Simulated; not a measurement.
# CoS4Nb2, PBE with spin-orbit coupling: a self-consistent calculation at fixed positions

Program: an electronic-structure code (development build), plane waves with its own PAW datasets. The cell is a known structure type with other elements put in, then strained and with its atoms displaced. It was generated, and needn't be a real material.

## Input

Lengths are in Å, energies in eV and positions fractional. Keys for the starting density, mixing and convergence are left out.

```yaml
crystal:
  lattice:
    - [0.001992, 3.164871, 0.002286]
    - [3.59446, -1.576589, 4.993001]
    - [2.776635, -0.001867, -4.995845]
  atoms:
    - { symbol: Co, position: [0.096913, 0.056471, 0.992834], spin: 3, spin_axis: [0.00063, 1.0, 0.00072] }
    - { symbol: S, position: [0.446475, 0.743679, 0.002553] }
    - { symbol: S, position: [0.618165, 0.272341, 0.963828] }
    - { symbol: S, position: [0.084781, 0.192686, 0.425098] }
    - { symbol: S, position: [0.939233, 0.777709, 0.550348] }
    - { symbol: Nb, position: [0.339325, 0.516326, 0.338473], spin: 1, spin_axis: [0.00063, 1.0, 0.00072] }
    - { symbol: Nb, position: [0.798254, 0.48387, 0.670078], spin: 1, spin_axis: [0.00063, 1.0, 0.00072] }
kpoints:
  mp_grid: { grid: [6, 3, 4], shift: [0.0, 0.5, 0.5] }
magnetization:
  noncollinear: true
  spin_orbit: true
scf:
  occupations: { method: cold, width: 0.0287 }
hamiltonian:
  pseudopotentials: { kind: paw_fr }
  xc: pbe
basis:
  ecutwfc: 420
```

## Result

- Free energy: -17843.3863 eV per cell, -2549.0552 eV per atom (its zero depends on the PAW datasets)
- Energy extrapolated to zero smearing: -17843.3863 eV per cell
- Valence electrons: 67
- k-points at the start of the run: 72
- Spin: spinor wavefunctions
- Total spin moment of the cell: about (0.5, 0.0, -0.4) μB

Electrons near each atom are the smooth valence density's integral over a sphere (radii in Å: Co 1.39, S 1.32, Nb 1.40). The spheres may overlap, only waves up to 11 Å⁻¹ are summed, and the values aren't ionic charges. The spin moments are the program's own, under a smooth weight round each atom that overlaps its neighbours', so an atom can show some of a neighbour's spin and they needn't add up to the total.

| Atom | Electrons | Spin moment (x, y, z), μB |
|---|---|---|
| Co 1 | 17.44 | 0.36, -0.03, -0.28 |
| S 2 | 5.52 | 0.01, 0.00, 0.00 |
| S 3 | 5.95 | 0.02, 0.00, -0.01 |
| S 4 | 5.87 | 0.02, 0.00, -0.02 |
| S 5 | 6.11 | 0.02, 0.00, -0.01 |
| Nb 6 | 12.39 | 0.02, 0.00, -0.02 |
| Nb 7 | 12.31 | 0.03, 0.00, -0.02 |

Long-wave Fourier components of the smooth valence density, as its integral over the cell times exp(-iG·r), in electrons:

| h k l | d, Å | Re | Im |
|---|---|---|---|
| 0 1 0 | 5.569 | -4.95 | -5.04 |
| 0 0 1 | 5.172 | 5.31 | 1.24 |
| 0 1 -1 | 4.995 | 21.5 | -5.32 |
| 0 1 1 | 3.175 | 17.7 | -4.78 |
| 0 2 -1 | 3.053 | 4.89 | -7.26 |
| 1 0 0 | 3.046 | 9.03 | -5.97 |
| 1 -1 0 | 3.043 | 13.8 | -3.64 |
| 0 1 -2 | 2.855 | 14.5 | -4.32 |
| 0 2 0 | 2.784 | 13.0 | -8.30 |
| 1 0 -1 | 2.769 | 13.7 | -10.4 |
| 1 -1 1 | 2.767 | 18.4 | -7.00 |
| 0 0 2 | 2.586 | 12.5 | 2.56 |
| 1 0 1 | 2.501 | -5.05 | -1.98 |
| 1 -1 -1 | 2.499 | -2.87 | 1.68 |

This state isn't known to be the ground state.
